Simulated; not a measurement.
# Ga4Br4I4, r2SCAN: a self-consistent calculation at fixed positions

Program: an electronic-structure code (development build), plane waves with its own PAW datasets. The cell is a known structure type with other elements put in, then strained and with its atoms displaced. It was generated, and needn't be a real material.

## Input

Lengths are in Å, energies in eV and positions fractional. Keys for the starting density, mixing and convergence are left out.

```yaml
crystal:
  lattice:
    - [6.35713, -0.095789, -0.106563]
    - [-0.236788, 15.229249, 0.128544]
    - [-0.074332, 0.036273, 4.29073]
  atoms:
    - { symbol: Ga, position: [0.003583, 0.318188, 0.014641] }
    - { symbol: Ga, position: [0.007907, 0.683556, 0.997778] }
    - { symbol: Ga, position: [0.529478, 0.180672, 0.462819] }
    - { symbol: Ga, position: [0.470688, 0.809607, 0.524668] }
    - { symbol: Br, position: [0.26763, 0.43312, 0.001151] }
    - { symbol: Br, position: [0.716871, 0.56827, 0.935112] }
    - { symbol: Br, position: [0.771582, 0.054659, 0.542766] }
    - { symbol: Br, position: [0.210951, 0.943087, 0.512653] }
    - { symbol: I, position: [0.278415, 0.154822, 0.997551] }
    - { symbol: I, position: [0.727079, 0.844719, 0.958002] }
    - { symbol: I, position: [0.764678, 0.35839, 0.492096] }
    - { symbol: I, position: [0.249943, 0.66212, 0.559918] }
kpoints:
  mp_grid: { grid: [3, 2, 4], shift: [0.5, 0.0, 0.0] }
magnetization:
  spin_polarized: false
scf:
  occupations: { method: fermi_dirac, width: 0.0747 }
  lower_state_search: "off"
hamiltonian:
  pseudopotentials: { kind: paw }
  xc: r2scan
basis:
  ecutwfc: 500
```

## Result

- Free energy: -56447.3014 eV per cell, -4703.9418 eV per atom (its zero depends on the PAW datasets)
- Energy extrapolated to zero smearing: -56447.2101 eV per cell
- Valence electrons: 148
- k-points at the start of the run: 14
- Spin: not polarised

Electrons near each atom are the smooth valence density's integral over a sphere (radii in Å: Ga 1.40, Br 1.40, I 1.40). The spheres may overlap, only waves up to 11 Å⁻¹ are summed, and the values aren't ionic charges.

| Atom | Electrons |
|---|---|
| Ga 1 | 11.89 |
| Ga 2 | 11.91 |
| Ga 3 | 11.82 |
| Ga 4 | 11.88 |
| Br 5 | 6.08 |
| Br 6 | 6.06 |
| Br 7 | 6.04 |
| Br 8 | 6.00 |
| I 9 | 15.08 |
| I 10 | 15.07 |
| I 11 | 15.07 |
| I 12 | 15.15 |

Long-wave Fourier components of the smooth valence density, as its integral over the cell times exp(-iG·r), in electrons:

| h k l | d, Å | Re | Im |
|---|---|---|---|
| 0 1 0 | 15.223 | -0.53 | 1.76 |
| 0 2 0 | 7.611 | -36.2 | 0.54 |
| 1 0 0 | 6.352 | -2.62 | -0.73 |
| 1 -1 0 | 5.926 | -21.4 | 0.01 |
| 1 1 0 | 5.800 | -14.8 | -1.69 |
| 0 3 0 | 5.074 | 1.77 | -7.28 |
| 1 -2 0 | 4.951 | 35.6 | 0.46 |
| 1 2 0 | 4.806 | -31.3 | 7.35 |
| 0 0 1 | 4.288 | 0.80 | 9.28 |
| 0 1 1 | 4.145 | -16.5 | -1.32 |
| 0 1 -1 | 4.111 | 7.66 | -0.71 |
| 1 -3 0 | 4.024 | 45.2 | -2.91 |
| 1 3 0 | 3.908 | 43.0 | -0.99 |
| 0 4 0 | 3.806 | -38.5 | 4.69 |

This state isn't known to be the ground state.
